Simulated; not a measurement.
# Au4Nd2, PBE +U: a self-consistent calculation at fixed positions

Program: an electronic-structure code (development build), plane waves with its own PAW datasets. The cell is a known structure type with other elements put in, at an estimated volume. It was generated, and needn't be a real material.

## Input

Lengths are in Å, energies in eV and positions fractional. Keys for the starting density, mixing and convergence are left out.

```yaml
crystal:
  lattice:
    - [2.47121033, 4.28025932, 0.0]
    - [-2.47121033, 4.28025932, 0.0]
    - [0.0, 0.0, 6.2450237]
  atoms:
    - { symbol: Au, position: [0.0, 0.0, 0.0], spin: 0.0 }
    - { symbol: Au, position: [0.0, 0.0, 0.5], spin: 0.0 }
    - { symbol: Nd, position: [0.3333, 0.3334, 0.25], spin: 3.0 }
    - { symbol: Nd, position: [0.6666, 0.6667, 0.75], spin: 3.0 }
    - { symbol: Au, position: [0.3333, 0.3334, 0.75], spin: 0.0 }
    - { symbol: Au, position: [0.6666, 0.6667, 0.25], spin: 0.0 }
kpoints:
  mp_grid: { grid: [4, 4, 3], shift: [0.0, 0.0, 0.0] }
magnetization:
  spin_polarized: true
scf:
  occupations: { method: fermi_dirac }
hamiltonian:
  pseudopotentials: { kind: paw }
  xc: pbe
  hubbard: { projectors: atomic, sites: [{ species: Nd, l: f, u_eff: 2.56 }] }
basis:
  ecutwfc: 420
```

## Result

- Free energy: -67262.2623 eV per cell, -11210.3770 eV per atom (its zero depends on the PAW datasets)
- Energy extrapolated to zero smearing: -67262.1885 eV per cell
- Valence electrons: 104
- k-points at the start of the run: 26 (the crystal's symmetry wasn't imposed)
- Spin: collinear
- Total spin moment of the cell: about 6.5 μB

Electrons near each atom are the smooth valence density's integral over a sphere (radii in Å: Au 1.40, Nd 1.40). The spheres may overlap, only waves up to 11 Å⁻¹ are summed, and the values aren't ionic charges. The spin moments are the program's own, from other spheres that don't overlap.

| Atom | Electrons | Spin moment, μB |
|---|---|---|
| Au 1 | 17.80 | 0.00 |
| Au 2 | 17.80 | 0.00 |
| Nd 3 | 11.54 | 3.07 |
| Nd 4 | 11.54 | 3.07 |
| Au 5 | 17.95 | -0.01 |
| Au 6 | 17.95 | -0.01 |

Long-wave Fourier components of the smooth valence density, as its integral over the cell times exp(-iG·r), in electrons:

| h k l | d, Å | Re | Im |
|---|---|---|---|
| 0 1 0 | 4.280 | 5.66 | 0.01 |
| 1 0 0 | 4.280 | 5.66 | -0.01 |
| 1 1 0 | 4.280 | 5.67 | 0.00 |
| 0 1 1 | 3.531 | 9.51 | 0.00 |
| 0 1 -1 | 3.531 | -9.51 | 0.00 |
| 1 0 1 | 3.531 | 9.51 | 0.00 |
| 1 0 -1 | 3.531 | -9.51 | 0.00 |
| 1 1 1 | 3.531 | -9.51 | 0.00 |
| 1 1 -1 | 3.531 | 9.51 | 0.00 |
| 0 0 2 | 3.123 | -13.7 | 0.00 |
| 0 1 2 | 2.523 | 34.5 | 0.00 |
| 0 1 -2 | 2.523 | 34.5 | -0.01 |
| 1 0 2 | 2.523 | 34.5 | 0.01 |
| 1 0 -2 | 2.523 | 34.5 | 0.00 |

This state isn't known to be the ground state. An open f shell has many self-consistent states, and a run often ends in a higher one.
